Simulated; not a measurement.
# ReF6V2, r2SCAN: a self-consistent calculation at fixed positions

Program: an electronic-structure code (development build), plane waves with its own PAW datasets. The cell is a known structure type with other elements put in, then strained and with its atoms displaced. It was generated, and needn't be a real material.

## Input

Lengths are in Å, energies in eV and positions fractional. Keys for the starting density, mixing and convergence are left out.

```yaml
crystal:
  lattice:
    - [5.378124, 0.016131, 0.03261]
    - [-2.675092, 4.406762, -0.053597]
    - [0.025654, -0.033875, 4.280195]
  atoms:
    - { symbol: Re, position: [0.031362, 0.007312, 0.010754] }
    - { symbol: F, position: [0.333385, 0.163035, 0.203713] }
    - { symbol: F, position: [0.845269, 0.156095, 0.185231] }
    - { symbol: F, position: [0.82564, 0.693879, 0.170729] }
    - { symbol: F, position: [0.169592, 0.307406, 0.775973] }
    - { symbol: F, position: [0.160094, 0.859082, 0.77555] }
    - { symbol: F, position: [0.684059, 0.820031, 0.785364] }
    - { symbol: V, position: [0.349133, 0.689488, 0.329766] }
    - { symbol: V, position: [0.673182, 0.310143, 0.693355] }
kpoints:
  mp_grid: { grid: [4, 4, 4], shift: [0.0, 0.0, 0.5] }
magnetization:
  spin_polarized: false
scf:
  occupations: { method: fermi_dirac }
  lower_state_search: "off"
hamiltonian:
  pseudopotentials: { kind: paw }
  xc: r2scan
basis:
  ecutwfc: 500
```

## Result

- Free energy: -21552.4462 eV per cell, -2394.7162 eV per atom (its zero depends on the PAW datasets)
- Energy extrapolated to zero smearing: -21552.2227 eV per cell
- Valence electrons: 83
- k-points at the start of the run: 32
- Spin: not polarised

Electrons near each atom are the smooth valence density's integral over a sphere (radii in Å: Re 1.40, F 0.96, V 1.40). The spheres may overlap, only waves up to 11 Å⁻¹ are summed, and the values aren't ionic charges.

| Atom | Electrons |
|---|---|
| Re 1 | 19.32 |
| F 2 | 7.09 |
| F 3 | 6.98 |
| F 4 | 7.17 |
| F 5 | 7.01 |
| F 6 | 7.12 |
| F 7 | 6.86 |
| V 8 | 11.69 |
| V 9 | 11.68 |

Long-wave Fourier components of the smooth valence density, as its integral over the cell times exp(-iG·r), in electrons:

| h k l | d, Å | Re | Im |
|---|---|---|---|
| 1 0 0 | 4.606 | 7.14 | -1.07 |
| 1 -1 0 | 4.580 | 9.65 | -1.46 |
| 0 1 0 | 4.414 | 12.3 | -0.51 |
| 0 0 1 | 4.279 | 12.6 | 1.10 |
| 1 -1 1 | 3.157 | 21.5 | -3.35 |
| 1 0 1 | 3.138 | 9.21 | 2.37 |
| 1 0 -1 | 3.132 | 19.3 | 0.42 |
| 0 1 -1 | 3.098 | 6.72 | -0.38 |
| 1 -1 -1 | 3.098 | 9.64 | -2.67 |
| 0 1 1 | 3.048 | 18.9 | -1.98 |
| 2 -1 0 | 2.689 | 12.1 | -2.85 |
| 1 1 0 | 2.588 | 11.5 | -3.47 |
| 1 -2 0 | 2.575 | 12.3 | -4.31 |
| 2 0 0 | 2.303 | -14.3 | -0.90 |

This state isn't known to be the ground state.
